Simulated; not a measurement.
# ZnO4C4H4, r2SCAN: a self-consistent calculation at fixed positions

Program: an electronic-structure code (development build), plane waves with its own PAW datasets. The cell matches entry 7012468 of the Crystallography Open Database, at 1.015 times its volume per atom.

## Input

Lengths are in Å, energies in eV and positions fractional. Keys for the starting density, mixing and convergence are left out.

```yaml
crystal:
  lattice:
    - [3.81191232, 3.00746564, 0.0]
    - [3.81191232, -3.00746564, 0.0]
    - [1.99530115, 0.0, -5.95987088]
  atoms:
    - { symbol: Zn, position: [0.9956, 0.0044, 0.0] }
    - { symbol: O, position: [0.8061, 0.2007, 0.7488] }
    - { symbol: O, position: [0.7993, 0.1939, 0.2512] }
    - { symbol: C, position: [0.392, 0.414, 0.5863] }
    - { symbol: C, position: [0.586, 0.608, 0.4137] }
    - { symbol: H, position: [0.231, 0.538, 0.6679] }
    - { symbol: H, position: [0.462, 0.769, 0.3321] }
    - { symbol: H, position: [0.3089, 0.3133, 0.5103] }
    - { symbol: H, position: [0.6867, 0.6911, 0.4897] }
    - { symbol: C, position: [0.5435, 0.1941, 0.7576] }
    - { symbol: C, position: [0.8059, 0.4565, 0.2424] }
    - { symbol: O, position: [0.4096, 0.0128, 0.9029] }
    - { symbol: O, position: [0.9872, 0.5904, 0.0971] }
kpoints:
  mp_grid: { grid: [4, 4, 3], shift: [0.0, 0.0, 0.5] }
magnetization:
  spin_polarized: false
scf:
  occupations: { method: fermi_dirac }
  lower_state_search: "off"
hamiltonian:
  pseudopotentials: { kind: paw }
  xc: r2scan
basis:
  ecutwfc: 500
```

## Result

- Free energy: -6669.4744 eV per cell, -513.0365 eV per atom (its zero depends on the PAW datasets)
- Energy extrapolated to zero smearing: -6669.4744 eV per cell
- Valence electrons: 56
- k-points at the start of the run: 17
- Spin: not polarised

Electrons near each atom are the smooth valence density's integral over a sphere (radii in Å: Zn 1.40, O 0.95, C 1.06, H 0.66). The spheres may overlap, only waves up to 11 Å⁻¹ are summed, and the values aren't ionic charges.

| Atom | Electrons |
|---|---|
| Zn 1 | 11.78 |
| O 2 | 5.99 |
| O 3 | 5.99 |
| C 4 | 4.95 |
| C 5 | 4.95 |
| H 6 | 1.02 |
| H 7 | 1.02 |
| H 8 | 1.05 |
| H 9 | 1.05 |
| C 10 | 5.53 |
| C 11 | 5.53 |
| O 12 | 6.00 |
| O 13 | 6.00 |

Long-wave Fourier components of the smooth valence density, as its integral over the cell times exp(-iG·r), in electrons:

| h k l | d, Å | Re | Im |
|---|---|---|---|
| 0 0 1 | 5.960 | 11.5 | 0.00 |
| 0 1 0 | 4.624 | 5.88 | -10.1 |
| 1 0 0 | 4.624 | 5.88 | 10.1 |
| 0 1 1 | 4.076 | 21.4 | 8.71 |
| 1 0 1 | 4.076 | 21.4 | -8.71 |
| 1 1 1 | 3.646 | -4.69 | 0.00 |
| 1 1 0 | 3.615 | 10.9 | 0.00 |
| 0 1 -1 | 3.340 | 8.44 | -6.12 |
| 1 0 -1 | 3.340 | 8.44 | 6.12 |
| 1 -1 0 | 3.007 | -2.49 | -0.75 |
| 0 0 2 | 2.980 | 1.39 | 0.00 |
| 0 1 2 | 2.774 | 4.48 | 18.8 |
| 1 0 2 | 2.774 | 4.48 | -18.8 |
| 1 1 2 | 2.771 | 5.32 | 0.00 |

This state isn't known to be the ground state.
